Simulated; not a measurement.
# OsBi6K, r2SCAN: a self-consistent calculation at fixed positions

Program: an electronic-structure code (development build), plane waves with its own PAW datasets. The cell is a known structure type with other elements put in, at an estimated volume. It was generated, and needn't be a real material.

## Input

Lengths are in Å, energies in eV and positions fractional. Keys for the starting density, mixing and convergence are left out.

```yaml
crystal:
  lattice:
    - [6.39175947, 0.0, 0.0]
    - [-0.79888708, 6.34163499, 0.0]
    - [-0.79888708, -0.90583434, 6.27661552]
  atoms:
    - { symbol: Os, position: [0.0, 0.0, 0.0] }
    - { symbol: Bi, position: [0.717, 0.789, 0.103] }
    - { symbol: Bi, position: [0.103, 0.717, 0.789] }
    - { symbol: Bi, position: [0.789, 0.103, 0.717] }
    - { symbol: Bi, position: [0.283, 0.211, 0.897] }
    - { symbol: Bi, position: [0.897, 0.283, 0.211] }
    - { symbol: Bi, position: [0.211, 0.897, 0.283] }
    - { symbol: K, position: [0.5, 0.5, 0.5] }
kpoints:
  mp_grid: { grid: [3, 3, 3], shift: [0.0, 0.0, 0.0] }
magnetization:
  spin_polarized: false
scf:
  occupations: { method: fermi_dirac }
  lower_state_search: "off"
hamiltonian:
  pseudopotentials: { kind: paw }
  xc: r2scan
basis:
  ecutwfc: 500
```

## Result

- Free energy: -87396.5709 eV per cell, -10924.5714 eV per atom (its zero depends on the PAW datasets)
- Energy extrapolated to zero smearing: -87396.4676 eV per cell
- Valence electrons: 115
- k-points at the start of the run: 6
- Spin: not polarised

Electrons near each atom are the smooth valence density's integral over a sphere (radii in Å: Os 1.40, Bi 1.40, K 1.40). The spheres may overlap, only waves up to 11 Å⁻¹ are summed, and the values aren't ionic charges.

| Atom | Electrons |
|---|---|
| Os 1 | 16.62 |
| Bi 2 | 13.06 |
| Bi 3 | 13.06 |
| Bi 4 | 13.06 |
| Bi 5 | 13.06 |
| Bi 6 | 13.06 |
| Bi 7 | 13.06 |
| K 8 | 7.83 |

Long-wave Fourier components of the smooth valence density, as its integral over the cell times exp(-iG·r), in electrons:

| h k l | d, Å | Re | Im |
|---|---|---|---|
| 0 0 1 | 6.277 | 27.6 | 0.00 |
| 0 1 0 | 6.277 | 27.6 | 0.00 |
| 1 0 0 | 6.277 | 27.6 | 0.00 |
| 0 1 -1 | 4.794 | 13.9 | 0.00 |
| 1 0 -1 | 4.794 | 13.9 | 0.00 |
| 1 -1 0 | 4.794 | 13.9 | 0.00 |
| 0 1 1 | 4.152 | 22.5 | 0.00 |
| 1 0 1 | 4.152 | 22.5 | 0.00 |
| 1 1 0 | 4.152 | 22.5 | 0.00 |
| 1 1 -1 | 3.810 | 17.5 | 0.00 |
| 1 -1 1 | 3.810 | 17.5 | 0.00 |
| 1 -1 -1 | 3.810 | 17.5 | 0.00 |
| 1 1 1 | 3.196 | -34.6 | 0.00 |
| 0 0 2 | 3.138 | -10.3 | 0.00 |

This state isn't known to be the ground state.
